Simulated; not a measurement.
# RuF6O, r2SCAN: a self-consistent calculation at fixed positions

Program: an electronic-structure code (development build), plane waves with its own PAW datasets. The cell is a crystal's, with a point defect. It was generated, and needn't be a real material.

## Input

Lengths are in Å, energies in eV and positions fractional. Keys for the starting density, mixing and convergence are left out.

```yaml
crystal:
  lattice:
    - [4.794085, -0.043945, 0.052885]
    - [0.980028, 4.644809, 0.048878]
    - [0.072704, 0.987802, 4.889547]
  atoms:
    - { symbol: Ru, position: [0.993144, 0.968843, 0.021155] }
    - { symbol: F, position: [0.101446, 0.223379, 0.711621] }
    - { symbol: F, position: [0.89502, 0.75727, 0.341515] }
    - { symbol: O, position: [0.446781, 0.431758, 0.385842] }
    - { symbol: F, position: [0.21432, 0.718699, 0.879383] }
    - { symbol: F, position: [0.741563, 0.326385, 0.115558] }
    - { symbol: F, position: [0.24475, 0.021302, 0.172946] }
    - { symbol: F, position: [0.696841, 0.921571, 0.814591] }
kpoints:
  mp_grid: { grid: [4, 4, 4], shift: [0.0, 0.0, 0.0] }
magnetization:
  spin_polarized: false
scf:
  occupations: { method: tetrahedron }
  lower_state_search: "off"
hamiltonian:
  pseudopotentials: { kind: paw }
  xc: r2scan
basis:
  ecutwfc: 500
```

## Result

- Free energy: -11302.0284 eV per cell, -1412.7535 eV per atom (its zero depends on the PAW datasets)
- Valence electrons: 64
- k-points at the start of the run: 36
- Spin: not polarised

Electrons near each atom are the smooth valence density's integral over a sphere (radii in Å: Ru 1.40, F 0.96, O 0.95). The spheres may overlap, only waves up to 11 Å⁻¹ are summed, and the values aren't ionic charges.

| Atom | Electrons |
|---|---|
| Ru 1 | 18.08 |
| F 2 | 6.69 |
| F 3 | 6.71 |
| O 4 | 5.08 |
| F 5 | 6.82 |
| F 6 | 6.59 |
| F 7 | 7.07 |
| F 8 | 6.68 |

Long-wave Fourier components of the smooth valence density, as its integral over the cell times exp(-iG·r), in electrons:

| h k l | d, Å | Re | Im |
|---|---|---|---|
| 0 0 1 | 4.880 | 18.1 | -3.74 |
| 1 0 0 | 4.699 | 16.6 | -1.14 |
| 0 1 0 | 4.554 | 16.0 | 2.95 |
| 0 1 1 | 3.736 | 14.2 | 5.73 |
| 1 1 0 | 3.649 | 13.5 | 3.48 |
| 1 0 -1 | 3.416 | 6.96 | -1.19 |
| 1 0 1 | 3.355 | 12.7 | 1.46 |
| 1 1 1 | 3.161 | 14.5 | -8.58 |
| 0 1 -1 | 3.032 | 14.2 | -0.23 |
| 1 -1 0 | 2.989 | 12.4 | -4.97 |
| 1 -1 -1 | 2.734 | 14.1 | 1.46 |
| 1 1 -1 | 2.731 | 13.7 | 3.36 |
| 0 0 2 | 2.440 | -3.49 | 3.31 |
| 1 -1 1 | 2.397 | -19.7 | -4.91 |

This state isn't known to be the ground state.
